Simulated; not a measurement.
# Sc2Au2Si2, r2SCANh: a self-consistent calculation at fixed positions

Program: an electronic-structure code (development build), plane waves with its own PAW datasets. The cell is strained, with displaced atoms. It was generated, and needn't be a real material.

## Input

Lengths are in Å, energies in eV and positions fractional. Keys for the starting density, mixing and convergence are left out.

```yaml
crystal:
  lattice:
    - [4.254143, 0.002958, -0.019045]
    - [-2.124509, 3.701119, 0.01602]
    - [-0.03076, 0.012118, 6.807535]
  atoms:
    - { symbol: Sc, position: [0.98905, 0.018016, 0.526958] }
    - { symbol: Au, position: [0.676452, 0.331365, 0.181095] }
    - { symbol: Au, position: [0.704122, 0.308766, 0.764907] }
    - { symbol: Sc, position: [0.037461, 0.042204, 0.01138] }
    - { symbol: Si, position: [0.33225, 0.598289, 0.310644] }
    - { symbol: Si, position: [0.256698, 0.660335, 0.70827] }
kpoints:
  mp_grid: { grid: [3, 3, 2], shift: [0, 0, 0] }
magnetization:
  spin_polarized: false
scf:
  occupations: { method: fermi_dirac }
hamiltonian:
  pseudopotentials: { kind: paw }
  xc: r2scanh
basis:
  ecutwfc: 500
```

## Result

The hybrid ran on the mesh above. Its free energy and density were then corrected to a 5×5×3 mesh, by adding the change that an r2SCAN run showed between the two meshes.

- Free energy: -31886.0480 eV per cell, -5314.3413 eV per atom (its zero depends on the PAW datasets)
- Valence electrons: 68
- k-points at the start of the run: 10
- Spin: not polarised

Electrons near each atom are the smooth valence density's integral over a sphere (radii in Å: Sc 1.40, Au 1.40, Si 1.40). The spheres may overlap, only waves up to 11 Å⁻¹ are summed, and the values aren't ionic charges.

| Atom | Electrons |
|---|---|
| Sc 1 | 9.63 |
| Au 2 | 18.15 |
| Au 3 | 18.35 |
| Sc 4 | 9.57 |
| Si 5 | 3.46 |
| Si 6 | 4.02 |

Long-wave Fourier components of the smooth valence density, as the integral over the cell of the density times exp(-iG·r), in electrons:

| h k l | d, Å | Re | Im |
|---|---|---|---|
| 0 0 1 | 6.807 | 6.92 | 2.52 |
| 0 1 0 | 3.703 | 0.36 | -25.1 |
| 1 0 0 | 3.691 | 3.55 | 20.9 |
| 1 -1 0 | 3.686 | -5.59 | -15.4 |
| 0 0 2 | 3.404 | -10.0 | -10.6 |
| 0 1 1 | 3.257 | -1.18 | -5.23 |
| 1 -1 -1 | 3.255 | -1.89 | -3.02 |
| 1 0 -1 | 3.253 | -0.78 | 1.83 |
| 0 1 -1 | 3.248 | -3.82 | -9.30 |
| 1 0 1 | 3.236 | -4.30 | 7.41 |
| 1 -1 1 | 3.229 | -4.85 | -10.5 |
| 1 -1 -2 | 2.513 | 26.6 | 11.0 |
| 0 1 2 | 2.510 | 11.9 | 12.1 |
| 1 0 -2 | 2.510 | 10.8 | -14.9 |

This state isn't known to be the ground state.
